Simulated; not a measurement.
# Bi2FeNiO6, r2SCAN: a self-consistent calculation at fixed positions

Program: an electronic-structure code (development build), plane waves with its own PAW datasets. The cell is a crystal's, with a point defect. It was generated, and needn't be a real material.

## Input

Lengths are in Å, energies in eV and positions fractional. Keys for the starting density, mixing and convergence are left out.

```yaml
crystal:
  lattice:
    - [2.744911, 4.987044, 0.003939]
    - [-2.804468, 5.021429, 0.086776]
    - [-0.048888, -3.292696, 4.466311]
  atoms:
    - { symbol: Bi, position: [0.02467, 0.971742, 0.004309] }
    - { symbol: Bi, position: [0.53469, 0.494257, 0.503314] }
    - { symbol: Fe, position: [0.177482, 0.219374, 0.628142], spin: 4.0 }
    - { symbol: Ni, position: [0.754668, 0.748768, 0.199554], spin: -2.0 }
    - { symbol: O, position: [0.437615, 0.515498, 0.868231] }
    - { symbol: O, position: [0.942041, 0.374165, 0.830766] }
    - { symbol: O, position: [0.513045, 0.904333, 0.841929] }
    - { symbol: O, position: [0.433852, 0.028785, 0.309437] }
    - { symbol: O, position: [0.982353, 0.873667, 0.320037] }
    - { symbol: O, position: [0.894376, 0.422515, 0.35263] }
kpoints:
  mp_grid: { grid: [4, 4, 4], shift: [0.5, 0.0, 0.5] }
magnetization:
  spin_polarized: true
scf:
  occupations: { method: fermi_dirac, width: 0.0278 }
hamiltonian:
  pseudopotentials: { kind: paw }
  xc: r2scan
basis:
  ecutwfc: 500
```

## Result

- Free energy: -38558.0842 eV per cell, -3855.8084 eV per atom (its zero depends on the PAW datasets)
- Energy extrapolated to zero smearing: -38558.0841 eV per cell
- Valence electrons: 100
- k-points at the start of the run: 32
- Spin: collinear
- Total spin moment of the cell: about 2.0 μB

Electrons near each atom are the smooth valence density's integral over a sphere (radii in Å: Bi 1.40, Fe 1.40, Ni 1.38, O 0.95). The spheres may overlap, only waves up to 11 Å⁻¹ are summed, and the values aren't ionic charges. The spin moments are the program's own, from other spheres that don't overlap.

| Atom | Electrons | Spin moment, μB |
|---|---|---|
| Bi 1 | 12.69 | -0.01 |
| Bi 2 | 12.84 | 0.00 |
| Fe 3 | 15.99 | 3.40 |
| Ni 4 | 19.28 | -1.50 |
| O 5 | 5.60 | 0.07 |
| O 6 | 5.79 | 0.16 |
| O 7 | 5.68 | -0.04 |
| O 8 | 5.72 | -0.10 |
| O 9 | 6.03 | -0.15 |
| O 10 | 5.72 | 0.02 |

Long-wave Fourier components of the smooth valence density, as its integral over the cell times exp(-iG·r), in electrons:

| h k l | d, Å | Re | Im |
|---|---|---|---|
| 1 1 -1 | 4.663 | -5.88 | -1.89 |
| 0 1 0 | 4.638 | 1.82 | 3.98 |
| 1 0 0 | 4.520 | 5.59 | 6.16 |
| 0 0 1 | 4.495 | -2.64 | -6.10 |
| 1 1 0 | 4.054 | -10.9 | -16.6 |
| 1 0 -1 | 3.958 | -13.8 | 11.2 |
| 0 1 -1 | 3.886 | -9.75 | 21.8 |
| 1 2 -1 | 2.873 | 27.8 | -6.49 |
| 2 1 -1 | 2.844 | 26.8 | -2.00 |
| 0 1 1 | 2.820 | 30.8 | 8.18 |
| 1 -1 0 | 2.774 | 29.1 | -1.12 |
| 1 1 -2 | 2.772 | 29.3 | -11.0 |
| 1 0 1 | 2.742 | 24.9 | 3.73 |
| 2 2 -1 | 2.468 | 11.8 | 4.64 |

This state isn't known to be the ground state.
